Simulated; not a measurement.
# Co3Br3Gd3, a composed functional: a self-consistent calculation at fixed positions

Program: an electronic-structure code (development build), plane waves with its own PAW datasets. The cell is a known structure type with other elements put in, then strained and with its atoms displaced. It was generated, and needn't be a real material.

## Input

Lengths are in Å, energies in eV and positions fractional. Keys for the starting density, mixing and convergence are left out.

```yaml
crystal:
  lattice:
    - [7.908794, 0.228646, 0.023626]
    - [-3.756384, 6.577838, -0.072658]
    - [0.01213, -0.03607, 3.881015]
  atoms:
    - { symbol: Co, position: [0.658623, 0.306683, 0.491984] }
    - { symbol: Co, position: [0.376062, 0.705361, 0.464339] }
    - { symbol: Br, position: [0.287106, 0.024486, 0.534323] }
    - { symbol: Br, position: [0.722114, 0.75744, 0.525132] }
    - { symbol: Br, position: [0.024599, 0.282256, 0.497387] }
    - { symbol: Co, position: [0.03466, 0.032439, 0.927153] }
    - { symbol: Gd, position: [0.625916, 0.011601, 0.975743] }
    - { symbol: Gd, position: [0.366903, 0.408827, 0.958422] }
    - { symbol: Gd, position: [0.990874, 0.592128, 0.033964] }
kpoints:
  mp_grid: { grid: [3, 3, 5], shift: [0.5, 0.5, 0.5] }
magnetization:
  spin_polarized: false
scf:
  occupations: { method: fermi_dirac }
  lower_state_search: "off"
hamiltonian:
  pseudopotentials: { kind: paw }
  xc: { exchange: slater, correlation: pbe }
basis:
  ecutwfc: 420
```

## Result

- Free energy: -50203.1079 eV per cell, -5578.1231 eV per atom (its zero depends on the PAW datasets)
- Energy extrapolated to zero smearing: -50201.7278 eV per cell
- Valence electrons: 126
- k-points at the start of the run: 23
- Spin: not polarised

Electrons near each atom are the smooth valence density's integral over a sphere (radii in Å: Co 1.39, Br 1.40, Gd 1.40). The spheres may overlap, only waves up to 11 Å⁻¹ are summed, and the values aren't ionic charges.

| Atom | Electrons |
|---|---|
| Co 1 | 16.28 |
| Co 2 | 16.37 |
| Br 3 | 6.01 |
| Br 4 | 6.01 |
| Br 5 | 6.04 |
| Co 6 | 16.34 |
| Gd 7 | 15.85 |
| Gd 8 | 15.81 |
| Gd 9 | 15.75 |

Long-wave Fourier components of the smooth valence density, as its integral over the cell times exp(-iG·r), in electrons:

| h k l | d, Å | Re | Im |
|---|---|---|---|
| 1 0 0 | 6.981 | -7.09 | -1.67 |
| 0 1 0 | 6.683 | -0.28 | -4.70 |
| 1 -1 0 | 6.632 | -5.66 | 7.41 |
| 1 1 0 | 3.981 | 14.8 | 10.9 |
| 2 -1 0 | 3.949 | 21.7 | -31.6 |
| 0 0 1 | 3.881 | 10.0 | 6.35 |
| 1 -2 0 | 3.787 | 21.0 | 16.0 |
| 2 0 0 | 3.491 | 14.0 | -3.96 |
| 1 0 -1 | 3.397 | 20.9 | -6.02 |
| 1 0 1 | 3.386 | 22.9 | -1.53 |
| 0 1 -1 | 3.383 | 3.73 | -11.6 |
| 1 -1 1 | 3.372 | 15.8 | 13.7 |
| 0 2 0 | 3.341 | 8.32 | -4.76 |
| 0 1 1 | 3.329 | 15.8 | 6.16 |

This state isn't known to be the ground state.
